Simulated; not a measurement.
# Pd4Sb4Se4, PBE: a self-consistent calculation at fixed positions

Program: an electronic-structure code (development build), plane waves with its own PAW datasets. The cell is strained, with displaced atoms. It was generated, and needn't be a real material.

## Input

Lengths are in Å, energies in eV and positions fractional. Keys for the starting density, mixing and convergence are left out.

```yaml
crystal:
  lattice:
    - [6.419996, 0.083146, 0.003696]
    - [0.083146, 5.994626, 0.023064]
    - [0.003696, 0.023064, 6.398841]
  atoms:
    - { symbol: Pd, position: [0.005003, 0.00187, 0.996253] }
    - { symbol: Pd, position: [0.498673, 0.987578, 0.5086] }
    - { symbol: Pd, position: [0.488454, 0.505945, 0.990788] }
    - { symbol: Pd, position: [0.00624, 0.497539, 0.487666] }
    - { symbol: Sb, position: [0.617929, 0.655999, 0.605228] }
    - { symbol: Sb, position: [0.891672, 0.410275, 0.118052] }
    - { symbol: Sb, position: [0.122555, 0.859587, 0.393933] }
    - { symbol: Sb, position: [0.367909, 0.127671, 0.887913] }
    - { symbol: Se, position: [0.3873, 0.405854, 0.382316] }
    - { symbol: Se, position: [0.129882, 0.625064, 0.887352] }
    - { symbol: Se, position: [0.873355, 0.065384, 0.615785] }
    - { symbol: Se, position: [0.616047, 0.876267, 0.103129] }
kpoints:
  mp_grid: { grid: [3, 3, 3], shift: [0.5, 0.5, 0.5] }
magnetization:
  spin_polarized: false
scf:
  occupations: { method: fermi_dirac }
  lower_state_search: "off"
hamiltonian:
  pseudopotentials: { kind: paw }
  xc: pbe
basis:
  ecutwfc: 420
```

## Result

- Free energy: -75707.5997 eV per cell, -6308.9666 eV per atom (its zero depends on the PAW datasets)
- Energy extrapolated to zero smearing: -75707.5080 eV per cell
- Valence electrons: 196
- k-points at the start of the run: 14
- Spin: not polarised

Electrons near each atom are the smooth valence density's integral over a sphere (radii in Å: Pd 1.40, Sb 1.40, Se 1.40). The spheres may overlap, only waves up to 11 Å⁻¹ are summed, and the values aren't ionic charges.

| Atom | Electrons |
|---|---|
| Pd 1 | 17.47 |
| Pd 2 | 17.71 |
| Pd 3 | 17.54 |
| Pd 4 | 17.52 |
| Sb 5 | 13.44 |
| Sb 6 | 13.19 |
| Sb 7 | 13.30 |
| Sb 8 | 13.22 |
| Se 9 | 15.09 |
| Se 10 | 15.20 |
| Se 11 | 15.16 |
| Se 12 | 15.11 |

Long-wave Fourier components of the smooth valence density, as its integral over the cell times exp(-iG·r), in electrons:

| h k l | d, Å | Re | Im |
|---|---|---|---|
| 1 0 0 | 6.418 | -0.66 | -4.11 |
| 0 0 1 | 6.399 | 0.09 | 1.06 |
| 0 1 0 | 5.993 | 0.38 | 12.3 |
| 1 0 1 | 4.534 | 0.67 | -1.81 |
| 1 0 -1 | 4.529 | 0.32 | -3.77 |
| 1 1 0 | 4.440 | -2.36 | 7.97 |
| 0 1 1 | 4.390 | -3.38 | 6.42 |
| 0 1 -1 | 4.358 | -0.97 | -10.1 |
| 1 -1 0 | 4.323 | 3.22 | 9.08 |
| 1 1 1 | 3.659 | 13.2 | -0.21 |
| 1 1 -1 | 3.637 | 18.6 | -5.50 |
| 1 -1 -1 | 3.590 | 18.2 | -5.09 |
| 1 -1 1 | 3.574 | 15.1 | -0.02 |
| 2 0 0 | 3.209 | 53.1 | 0.02 |

This state isn't known to be the ground state.
